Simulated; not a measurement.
# Sr2CuO2Cl2, RPBE: a self-consistent calculation at fixed positions

Program: an electronic-structure code (development build), plane waves with its own PAW datasets. The cell matches entry 2002194 of the Crystallography Open Database, at 1.005 times its volume per atom.

## Input

Lengths are in Å, energies in eV and positions fractional. Keys for the starting density, mixing and convergence are left out.

```yaml
crystal:
  lattice:
    - [0.0, 3.981553, 0.0]
    - [3.981553, 0.0, 0.0]
    - [1.990776, 1.990776, -7.821873]
  atoms:
    - { symbol: Sr, position: [0.3922, 0.3922, 0.2156] }
    - { symbol: Sr, position: [0.6078, 0.6078, 0.7844] }
    - { symbol: Cu, position: [0.0, 0.0, 0.0] }
    - { symbol: O, position: [0.5, 0.0, 0.0] }
    - { symbol: O, position: [0.0, 0.5, 0.0] }
    - { symbol: Cl, position: [0.1832, 0.1832, 0.6336] }
    - { symbol: Cl, position: [0.8168, 0.8168, 0.3664] }
kpoints:
  mp_grid: { grid: [5, 5, 3], shift: [0.0, 0.0, 0.5] }
magnetization:
  spin_polarized: false
scf:
  occupations: { method: fermi_dirac, width: 0.0225 }
  lower_state_search: "off"
hamiltonian:
  pseudopotentials: { kind: paw }
  xc: rpbe
basis:
  ecutwfc: 420
```

## Result

- Free energy: -17046.4023 eV per cell, -2435.2003 eV per atom (its zero depends on the PAW datasets)
- Energy extrapolated to zero smearing: -17046.4010 eV per cell
- Valence electrons: 65
- k-points at the start of the run: 24
- Spin: not polarised

Electrons near each atom are the smooth valence density's integral over a sphere (radii in Å: Sr 1.40, Cu 1.40, O 0.95, Cl 1.28). The spheres may overlap, only waves up to 11 Å⁻¹ are summed, and the values aren't ionic charges.

| Atom | Electrons |
|---|---|
| Sr 1 | 8.07 |
| Sr 2 | 8.07 |
| Cu 3 | 18.91 |
| O 4 | 5.67 |
| O 5 | 5.67 |
| Cl 6 | 6.28 |
| Cl 7 | 6.28 |

Long-wave Fourier components of the smooth valence density, as its integral over the cell times exp(-iG·r), in electrons:

| h k l | d, Å | Re | Im |
|---|---|---|---|
| 0 0 1 | 7.822 | 25.0 | 0.00 |
| 0 0 2 | 3.911 | 14.3 | 0.00 |
| 0 1 0 | 3.858 | 10.4 | 0.00 |
| 0 1 1 | 3.858 | 10.4 | 0.00 |
| 1 0 0 | 3.858 | 10.4 | 0.00 |
| 1 0 1 | 3.858 | 10.4 | 0.00 |
| 0 1 2 | 3.165 | 11.9 | 0.00 |
| 0 1 -1 | 3.165 | 11.9 | 0.00 |
| 1 0 2 | 3.165 | 11.9 | 0.00 |
| 1 0 -1 | 3.165 | 11.9 | 0.00 |
| 1 1 1 | 2.815 | 20.5 | 0.00 |
| 1 -1 0 | 2.815 | 20.5 | 0.00 |
| 1 1 0 | 2.649 | 3.20 | 0.00 |
| 1 1 2 | 2.649 | 3.20 | 0.00 |

This state isn't known to be the ground state.
